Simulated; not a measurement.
# F6SiBa, PBE: a self-consistent calculation at fixed positions

Program: an electronic-structure code (development build), plane waves with its own PAW datasets. The cell is strained, with displaced atoms. It was generated, and needn't be a real material.

## Input

Lengths are in Å, energies in eV and positions fractional. Keys for the starting density, mixing and convergence are left out.

```yaml
crystal:
  lattice:
    - [3.705324, 2.139507, 2.392131]
    - [-3.640667, 2.087807, 2.338625]
    - [-0.012446, -4.198252, 2.339594]
  atoms:
    - { symbol: F, position: [0.215144, 0.922356, 0.247603] }
    - { symbol: F, position: [0.252858, 0.279164, 0.946126] }
    - { symbol: F, position: [0.91292, 0.220158, 0.285206] }
    - { symbol: F, position: [0.738355, 0.094649, 0.739555] }
    - { symbol: F, position: [0.087486, 0.727849, 0.763322] }
    - { symbol: F, position: [0.729277, 0.729034, 0.094965] }
    - { symbol: Si, position: [0.971108, 0.015372, 0.997576] }
    - { symbol: Ba, position: [0.491367, 0.499438, 0.475915] }
kpoints:
  mp_grid: { grid: [4, 4, 4], shift: [0.0, 0.0, 0.0] }
magnetization:
  spin_polarized: false
scf:
  occupations: { method: fermi_dirac }
  lower_state_search: "off"
hamiltonian:
  pseudopotentials: { kind: paw }
  xc: pbe
basis:
  ecutwfc: 420
```

## Result

- Free energy: -11446.1221 eV per cell, -1430.7653 eV per atom (its zero depends on the PAW datasets)
- Energy extrapolated to zero smearing: -11446.1221 eV per cell
- Valence electrons: 56
- k-points at the start of the run: 36
- Spin: not polarised

Electrons near each atom are the smooth valence density's integral over a sphere (radii in Å: F 0.96, Si 1.40, Ba 1.40). The spheres may overlap, only waves up to 11 Å⁻¹ are summed, and the values aren't ionic charges.

| Atom | Electrons |
|---|---|
| F 1 | 6.80 |
| F 2 | 6.75 |
| F 3 | 6.81 |
| F 4 | 6.78 |
| F 5 | 6.72 |
| F 6 | 6.75 |
| Si 7 | 6.58 |
| Ba 8 | 7.30 |

Long-wave Fourier components of the smooth valence density, as the integral over the cell of the density times exp(-iG·r), in electrons:

| h k l | d, Å | Re | Im |
|---|---|---|---|
| 1 0 0 | 4.779 | 6.86 | 0.01 |
| 0 0 1 | 4.689 | 6.21 | -2.28 |
| 0 1 0 | 4.688 | 5.18 | -0.60 |
| 1 0 -1 | 3.673 | 4.85 | -1.17 |
| 1 -1 0 | 3.672 | 6.65 | 1.40 |
| 0 1 -1 | 3.629 | 3.83 | 2.80 |
| 1 0 1 | 3.095 | 2.82 | -2.26 |
| 1 1 0 | 3.095 | 6.01 | 1.47 |
| 0 1 1 | 3.071 | 2.12 | -0.30 |
| 1 -1 -1 | 2.892 | 7.86 | 4.29 |
| 1 1 -1 | 2.890 | 6.17 | 2.15 |
| 1 -1 1 | 2.890 | 6.62 | -6.11 |
| 2 0 0 | 2.390 | -11.6 | -3.40 |
| 1 1 1 | 2.357 | -26.6 | -0.64 |

This state isn't known to be the ground state.
